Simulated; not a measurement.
# Sn2S6Li4, a composed functional: a self-consistent calculation at fixed positions

Program: an electronic-structure code (development build), plane waves with its own PAW datasets. The cell is a known structure type with other elements put in, at an estimated volume, with no exact symmetry. It was generated, and needn't be a real material.

## Input

Lengths are in Å, energies in eV and positions fractional. Keys for the starting density, mixing and convergence are left out.

```yaml
crystal:
  lattice:
    - [-0.03138867, 6.89318753, 0.08377589]
    - [5.94168527, -3.47383801, -0.04638492]
    - [3.78770865, -0.09476393, -6.31329143]
  atoms:
    - { symbol: Sn, position: [0.18366, 0.509876, 0.824234] }
    - { symbol: Sn, position: [0.305731, 0.465045, 0.343977] }
    - { symbol: S, position: [0.173293, 0.204417, 0.750174] }
    - { symbol: S, position: [0.028031, 0.216743, 0.230076] }
    - { symbol: S, position: [0.534218, 0.86016, 0.694759] }
    - { symbol: S, position: [0.339598, 0.900021, 0.216048] }
    - { symbol: S, position: [0.866201, 0.547415, 0.733774] }
    - { symbol: S, position: [0.717865, 0.55705, 0.236209] }
    - { symbol: Li, position: [0.507546, 0.126541, 0.826531] }
    - { symbol: Li, position: [0.613549, 0.103728, 0.334028] }
    - { symbol: Li, position: [0.795785, 0.756011, 0.901455] }
    - { symbol: Li, position: [0.975128, 0.783605, 0.369683] }
kpoints:
  mp_grid: { grid: [3, 4, 3], shift: [0.5, 0.5, 0.0] }
magnetization:
  spin_polarized: false
scf:
  occupations: { method: fermi_dirac, width: 0.01 }
  lower_state_search: "off"
hamiltonian:
  pseudopotentials: { kind: paw }
  xc: { exchange: { slater: 0.41, rpw86: 0.59 }, correlation: pbesol }
basis:
  ecutwfc: 420
```

## Result

- Free energy: -18141.9915 eV per cell, -1511.8326 eV per atom (its zero depends on the PAW datasets)
- Energy extrapolated to zero smearing: -18141.9915 eV per cell
- Valence electrons: 76
- k-points at the start of the run: 18
- Spin: not polarised

Electrons near each atom are the smooth valence density's integral over a sphere (radii in Å: Sn 1.40, S 1.32, Li 1.40). The spheres may overlap, only waves up to 11 Å⁻¹ are summed, and the values aren't ionic charges.

| Atom | Electrons |
|---|---|
| Sn 1 | 12.57 |
| Sn 2 | 12.26 |
| S 3 | 5.33 |
| S 4 | 5.39 |
| S 5 | 5.51 |
| S 6 | 5.28 |
| S 7 | 5.34 |
| S 8 | 5.27 |
| Li 9 | 2.72 |
| Li 10 | 3.11 |
| Li 11 | 3.07 |
| Li 12 | 3.15 |

Long-wave Fourier components of the smooth valence density, as its integral over the cell times exp(-iG·r), in electrons:

| h k l | d, Å | Re | Im |
|---|---|---|---|
| 0 0 1 | 6.309 | -1.15 | 0.23 |
| 1 0 0 | 5.715 | 1.38 | -16.6 |
| 1 -1 0 | 5.691 | 0.16 | 14.8 |
| 0 1 1 | 5.613 | -1.96 | -1.35 |
| 0 1 0 | 5.079 | -17.6 | 0.38 |
| 1 -1 -1 | 5.076 | -0.72 | 6.02 |
| 1 0 1 | 4.952 | 4.16 | 6.04 |
| 1 0 -1 | 3.761 | 3.15 | -3.46 |
| 1 -1 1 | 3.696 | -5.11 | -7.87 |
| 0 1 2 | 3.652 | 9.85 | -11.4 |
| 2 -1 0 | 3.446 | 25.0 | -0.78 |
| 1 -2 -1 | 3.441 | 7.52 | -24.0 |
| 1 1 1 | 3.412 | -5.32 | -15.8 |
| 0 1 -1 | 3.227 | 2.29 | 2.22 |

This state isn't known to be the ground state.
